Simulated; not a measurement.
# Cl2Mg, Hartree-Fock: a self-consistent calculation at fixed positions

Program: an electronic-structure code (development build), plane waves with its own PAW datasets. The cell matches entry 8103685 of the Crystallography Open Database, at 1.010 times its volume per atom.

## Input

Lengths are in Å, energies in eV and positions fractional. Keys for the starting density, mixing and convergence are left out.

```yaml
crystal:
  lattice:
    - [3.653323, 0.0, 0.0]
    - [-1.826662, 3.163872, 0.0]
    - [0.0, 0.0, 5.94706]
  atoms:
    - { symbol: Cl, position: [0.3333, 0.6667, 0.23] }
    - { symbol: Cl, position: [0.6667, 0.3333, 0.77] }
    - { symbol: Mg, position: [0.0, 0.0, 0.0] }
kpoints:
  mp_grid: { grid: [4, 4, 2], shift: [0, 0, 0] }
magnetization:
  spin_polarized: false
scf:
  occupations: { method: fermi_dirac, width: 0.0304 }
hamiltonian:
  pseudopotentials: { kind: paw }
  xc: hf
basis:
  ecutwfc: 420
```

## Result

The hybrid ran on the mesh above. Its free energy and density were then corrected to a 6×6×3 mesh, by adding the change that a PBE run showed between the two meshes.

- Free energy: -4049.9886 eV per cell, -1349.9962 eV per atom (its zero depends on the PAW datasets)
- Valence electrons: 24
- k-points at the start of the run: 14
- Spin: not polarised

Electrons near each atom are the smooth valence density's integral over a sphere (radii in Å: Cl 1.28, Mg 1.40). The spheres may overlap, only waves up to 11 Å⁻¹ are summed, and the values aren't ionic charges.

| Atom | Electrons |
|---|---|
| Cl 1 | 6.33 |
| Cl 2 | 6.33 |
| Mg 3 | 8.93 |

Long-wave Fourier components of the smooth valence density, as its integral over the cell times exp(-iG·r), in electrons:

| h k l | d, Å | Re | Im |
|---|---|---|---|
| 0 0 1 | 5.947 | 10.2 | 0.00 |
| 1 0 0 | 3.164 | 3.35 | 0.00 |
| 0 1 0 | 3.164 | 3.35 | 0.00 |
| 1 -1 0 | 3.164 | 3.35 | 0.00 |
| 0 0 2 | 2.974 | 0.34 | 0.00 |
| 1 0 1 | 2.793 | 0.92 | 0.00 |
| 1 0 -1 | 2.793 | 11.8 | 0.00 |
| 0 1 1 | 2.793 | 11.8 | 0.00 |
| 0 1 -1 | 2.793 | 0.92 | 0.00 |
| 1 -1 1 | 2.793 | 11.8 | 0.00 |
| 1 -1 -1 | 2.793 | 0.92 | 0.00 |
| 1 0 2 | 2.167 | 6.85 | 0.00 |
| 1 0 -2 | 2.167 | 8.68 | 0.00 |
| 0 1 2 | 2.167 | 8.68 | 0.00 |

This state isn't known to be the ground state.
